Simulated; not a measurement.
# F5ClPdZn, PBE with spin-orbit coupling: a self-consistent calculation at fixed positions

Program: an electronic-structure code (development build), plane waves with its own PAW datasets. The cell is a crystal's, with a point defect. It was generated, and needn't be a real material.

## Input

Lengths are in Å, energies in eV and positions fractional. Keys for the starting density, mixing and convergence are left out.

```yaml
crystal:
  lattice:
    - [2.596375, 4.284698, -0.095132]
    - [-2.630221, 4.304239, -0.090247]
    - [0.006779, -2.961647, 4.882736]
  atoms:
    - { symbol: F, position: [0.243862, 0.62674, 0.77917] }
    - { symbol: F, position: [0.911339, 0.243657, 0.779589] }
    - { symbol: F, position: [0.621287, 0.900453, 0.764503] }
    - { symbol: F, position: [0.743411, 0.381716, 0.223683] }
    - { symbol: Cl, position: [0.095709, 0.750236, 0.221339] }
    - { symbol: F, position: [0.37872, 0.093842, 0.229308] }
    - { symbol: Pd, position: [0.002993, 0.992627, 6.2e-05], spin: 1, spin_axis: [0.00119, -0.51861, 0.85501] }
    - { symbol: Zn, position: [0.484, 0.502104, 0.495717] }
kpoints:
  mp_grid: { grid: [4, 4, 4], shift: [0.5, 0.0, 0.0] }
magnetization:
  noncollinear: true
  spin_orbit: true
scf:
  occupations: { method: gaussian, width: 0.0225 }
hamiltonian:
  pseudopotentials: { kind: paw_fr }
  xc: pbe
basis:
  ecutwfc: 420
```

## Result

- Free energy: -15411.1120 eV per cell, -1926.3890 eV per atom (its zero depends on the PAW datasets)
- Energy extrapolated to zero smearing: -15411.1120 eV per cell
- Valence electrons: 72
- k-points at the start of the run: 64
- Spin: spinor wavefunctions, with every site's spin moment under 0.01 μB

Electrons near each atom are the smooth valence density's integral over a sphere (radii in Å: F 0.96, Cl 1.28, Pd 1.40, Zn 1.40). The spheres may overlap, only waves up to 11 Å⁻¹ are summed, and the values aren't ionic charges.

| Atom | Electrons |
|---|---|
| F 1 | 6.68 |
| F 2 | 6.69 |
| F 3 | 6.71 |
| F 4 | 6.64 |
| Cl 5 | 6.82 |
| F 6 | 6.72 |
| Pd 7 | 18.50 |
| Zn 8 | 11.27 |

Long-wave Fourier components of the smooth valence density, as its integral over the cell times exp(-iG·r), in electrons:

| h k l | d, Å | Re | Im |
|---|---|---|---|
| 0 0 1 | 4.818 | 10.4 | 0.77 |
| 0 1 0 | 4.255 | 5.80 | -0.09 |
| 1 0 0 | 4.224 | 4.66 | -0.73 |
| 1 1 -1 | 4.162 | 7.11 | -0.81 |
| 0 1 -1 | 3.842 | 26.6 | -0.44 |
| 1 0 -1 | 3.829 | 25.1 | -1.51 |
| 1 1 0 | 3.624 | 24.1 | -0.31 |
| 1 1 -2 | 2.823 | 18.0 | 1.40 |
| 0 1 1 | 2.785 | 13.5 | 0.49 |
| 1 0 1 | 2.773 | 17.6 | 3.03 |
| 1 -1 0 | 2.613 | 4.83 | 1.86 |
| 1 2 -1 | 2.518 | 4.66 | 2.50 |
| 2 1 -1 | 2.502 | 3.23 | -1.14 |
| 0 1 -2 | 2.451 | 1.45 | 3.21 |

This state isn't known to be the ground state.
